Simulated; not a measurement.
# K2S4I2, B3LYP: a self-consistent calculation at fixed positions

Program: an electronic-structure code (development build), plane waves with its own PAW datasets. The cell is a known structure type with other elements put in, then strained and with its atoms displaced. It was generated, and needn't be a real material.

## Input

Lengths are in Å, energies in eV and positions fractional. Keys for the starting density, mixing and convergence are left out.

```yaml
crystal:
  lattice:
    - [3.564953, -0.015351, 0.054493]
    - [-1.795771, 3.059395, -0.060978]
    - [0.266829, -0.190719, 18.086497]
  atoms:
    - { symbol: K, position: [0.980814, 0.992636, 0.998162] }
    - { symbol: K, position: [0.01529, 0.988162, 0.50803] }
    - { symbol: S, position: [0.295915, 0.623709, 0.149012] }
    - { symbol: S, position: [0.657216, 0.328915, 0.651464] }
    - { symbol: S, position: [0.350675, 0.693242, 0.347118] }
    - { symbol: S, position: [0.708426, 0.361842, 0.851954] }
    - { symbol: I, position: [0.008181, 0.977026, 0.256042] }
    - { symbol: I, position: [0.986206, 0.017392, 0.749518] }
kpoints:
  mp_grid: { grid: [4, 4, 1], shift: [0, 0, 0] }
magnetization:
  spin_polarized: false
scf:
  occupations: { method: fermi_dirac, width: 0.0225 }
hamiltonian:
  pseudopotentials: { kind: paw }
  xc: b3lyp
basis:
  ecutwfc: 420
```

## Result

The hybrid ran on the mesh above. Its free energy and density were then corrected to a 6×6×1 mesh, by adding the change that a BLYP run showed between the two meshes.

- Free energy: -21766.2865 eV per cell, -2720.7858 eV per atom (its zero depends on the PAW datasets)
- Valence electrons: 76
- k-points at the start of the run: 10
- Spin: not polarised

Electrons near each atom are the smooth valence density's integral over a sphere (radii in Å: K 1.40, S 1.32, I 1.40). The spheres may overlap, only waves up to 11 Å⁻¹ are summed, and the values aren't ionic charges.

| Atom | Electrons |
|---|---|
| K 1 | 7.84 |
| K 2 | 7.84 |
| S 3 | 5.19 |
| S 4 | 5.29 |
| S 5 | 5.32 |
| S 6 | 5.24 |
| I 7 | 14.98 |
| I 8 | 14.96 |

Long-wave Fourier components of the smooth valence density, as its integral over the cell times exp(-iG·r), in electrons:

| h k l | d, Å | Re | Im |
|---|---|---|---|
| 0 0 1 | 18.077 | -0.44 | 0.50 |
| 0 0 2 | 9.039 | -22.2 | 0.41 |
| 0 0 3 | 6.026 | 2.01 | 1.49 |
| 0 0 4 | 4.519 | 24.9 | -2.85 |
| 0 0 5 | 3.615 | -2.91 | 1.97 |
| 1 -1 0 | 3.088 | 24.5 | -0.47 |
| 1 0 0 | 3.066 | 25.8 | 0.60 |
| 1 -1 1 | 3.063 | 3.21 | 1.77 |
| 0 1 0 | 3.051 | 24.3 | 0.95 |
| 1 0 1 | 3.031 | -8.51 | 1.50 |
| 1 -1 -1 | 3.026 | -3.89 | 1.21 |
| 0 1 -1 | 3.019 | -10.8 | -0.61 |
| 1 0 -1 | 3.016 | 9.47 | 0.66 |
| 0 0 6 | 3.013 | -1.91 | 1.02 |

This state isn't known to be the ground state.
